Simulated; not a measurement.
# Te6Er, r2SCAN: a self-consistent calculation at fixed positions

Program: an electronic-structure code (development build), plane waves with its own PAW datasets. The system is an isolated atom, molecule or cluster in a periodic box.

## Input

Lengths are in Å, energies in eV and positions fractional. Keys for the starting density, mixing and convergence are left out.

```yaml
crystal:
  lattice:
    - [12.903476, 0.0, 0.0]
    - [0.0, 12.903476, 0.0]
    - [0.0, 0.0, 12.903476]
  atoms:
    - { symbol: Te, position: [0.33392006, 0.653912529, 0.538832973] }
    - { symbol: Te, position: [0.5, 0.420340881, 0.717820129] }
    - { symbol: Te, position: [0.33392006, 0.346087471, 0.461167027] }
    - { symbol: Te, position: [0.66607994, 0.653912529, 0.538832973] }
    - { symbol: Te, position: [0.5, 0.579659119, 0.282179871] }
    - { symbol: Er, position: [0.5, 0.5, 0.5], spin: 3 }
    - { symbol: Te, position: [0.66607994, 0.346087471, 0.461167027] }
kpoints:
  mp_grid: { grid: [1, 1, 1], shift: [0.0, 0.0, 0.0] }
magnetization:
  spin_polarized: true
scf:
  occupations: { method: fermi_dirac }
hamiltonian:
  pseudopotentials: { kind: paw }
  xc: r2scan
basis:
  ecutwfc: 500
```

## Result

- Free energy: -54064.4554 eV per cell, -7723.4936 eV per atom (its zero depends on the PAW datasets)
- Energy extrapolated to zero smearing: -54064.4421 eV per cell
- Valence electrons: 118
- k-points at the start of the run: 1
- Spin: collinear
- Total spin moment of the cell: about -6.0 μB

Electrons near each atom are the smooth valence density's integral over a sphere (radii in Å: Te 1.40, Er 1.40). The spheres may overlap, only waves up to 11 Å⁻¹ are summed, and the values aren't ionic charges. The spin moments are the program's own, from other spheres that don't overlap.

| Atom | Electrons | Spin moment, μB |
|---|---|---|
| Te 1 | 13.91 | -0.88 |
| Te 2 | 13.91 | -0.91 |
| Te 3 | 13.91 | -0.88 |
| Te 4 | 13.91 | -0.88 |
| Te 5 | 13.91 | -0.91 |
| Er 6 | 19.87 | 3.07 |
| Te 7 | 13.91 | -0.88 |

Long-wave Fourier components of the smooth valence density, as its integral over the cell times exp(-iG·r), in electrons:

| h k l | d, Å | Re | Im |
|---|---|---|---|
| 0 0 1 | 12.903 | -87.5 | 0.00 |
| 0 1 0 | 12.903 | -83.5 | 0.00 |
| 1 0 0 | 12.903 | -83.3 | 0.00 |
| 0 1 1 | 9.124 | 60.9 | 0.00 |
| 0 1 -1 | 9.124 | 56.7 | 0.00 |
| 1 0 1 | 9.124 | 55.8 | 0.00 |
| 1 0 -1 | 9.124 | 55.8 | 0.00 |
| 1 1 0 | 9.124 | 63.9 | 0.00 |
| 1 -1 0 | 9.124 | 63.9 | 0.00 |
| 1 1 1 | 7.450 | -49.0 | 0.00 |
| 1 1 -1 | 7.450 | -33.4 | 0.00 |
| 1 -1 1 | 7.450 | -33.4 | 0.00 |
| 1 -1 -1 | 7.450 | -49.0 | 0.00 |
| 0 0 2 | 6.452 | 43.3 | 0.00 |

This state isn't known to be the ground state.
